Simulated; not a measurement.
# Ti4Cd2Ag4, a composed functional: a self-consistent calculation at fixed positions

Program: an electronic-structure code (development build), plane waves with its own PAW datasets. The cell is a known structure type with other elements put in, at an estimated volume. It was generated, and needn't be a real material.

## Input

Lengths are in Å, energies in eV and positions fractional. Keys for the starting density, mixing and convergence are left out.

```yaml
crystal:
  lattice:
    - [3.978295, 0.0, 0.0]
    - [1.989147, -7.563046, 0.0]
    - [0.0, 0.0, -6.790366]
  atoms:
    - { symbol: Ti, position: [0.29708, 0.40584, 0.39476] }
    - { symbol: Ti, position: [0.70292, 0.59416, 0.89476] }
    - { symbol: Ti, position: [0.46603, 0.06794, 0.73448] }
    - { symbol: Ti, position: [0.53397, 0.93206, 0.23448] }
    - { symbol: Cd, position: [0.09575, 0.8085, 0.57788] }
    - { symbol: Cd, position: [0.90425, 0.1915, 0.07788] }
    - { symbol: Ag, position: [0.06294, 0.87412, 0.94128] }
    - { symbol: Ag, position: [0.93706, 0.12588, 0.44128] }
    - { symbol: Ag, position: [0.32509, 0.34982, 0.98596] }
    - { symbol: Ag, position: [0.67491, 0.65018, 0.48596] }
kpoints:
  mp_grid: { grid: [5, 3, 3], shift: [0.5, 0.0, 0.0] }
magnetization:
  spin_polarized: false
scf:
  occupations: { method: fermi_dirac, width: 0.0844 }
  lower_state_search: "off"
hamiltonian:
  pseudopotentials: { kind: paw }
  xc: { exchange: r2scan, correlation: pbe }
basis:
  ecutwfc: 500
```

## Result

- Free energy: -56958.6235 eV per cell, -5695.8623 eV per atom (its zero depends on the PAW datasets)
- Energy extrapolated to zero smearing: -56958.4491 eV per cell
- Valence electrons: 164
- k-points at the start of the run: 16
- Spin: not polarised

Electrons near each atom are the smooth valence density's integral over a sphere (radii in Å: Ti 1.40, Cd 1.40, Ag 1.40). The spheres may overlap, only waves up to 11 Å⁻¹ are summed, and the values aren't ionic charges.

| Atom | Electrons |
|---|---|
| Ti 1 | 10.44 |
| Ti 2 | 10.44 |
| Ti 3 | 10.56 |
| Ti 4 | 10.56 |
| Cd 5 | 19.23 |
| Cd 6 | 19.23 |
| Ag 7 | 18.34 |
| Ag 8 | 18.34 |
| Ag 9 | 18.44 |
| Ag 10 | 18.44 |

Long-wave Fourier components of the smooth valence density, as its integral over the cell times exp(-iG·r), in electrons:

| h k l | d, Å | Re | Im |
|---|---|---|---|
| 0 1 0 | 7.563 | 19.2 | 0.00 |
| 0 1 1 | 5.053 | -19.7 | -23.5 |
| 0 1 -1 | 5.053 | 19.7 | -23.5 |
| 1 0 0 | 3.847 | 17.6 | 0.00 |
| 1 1 0 | 3.847 | 17.6 | 0.00 |
| 0 2 0 | 3.781 | -14.7 | 0.00 |
| 0 0 2 | 3.395 | 51.9 | 11.3 |
| 1 0 1 | 3.348 | 7.67 | -7.40 |
| 1 0 -1 | 3.348 | -7.67 | -7.40 |
| 1 1 1 | 3.348 | -7.67 | 7.40 |
| 1 1 -1 | 3.348 | 7.67 | 7.40 |
| 0 2 1 | 3.304 | -0.77 | 23.6 |
| 0 2 -1 | 3.304 | 0.77 | 23.6 |
| 1 2 0 | 3.123 | 28.4 | 0.00 |

This state isn't known to be the ground state.
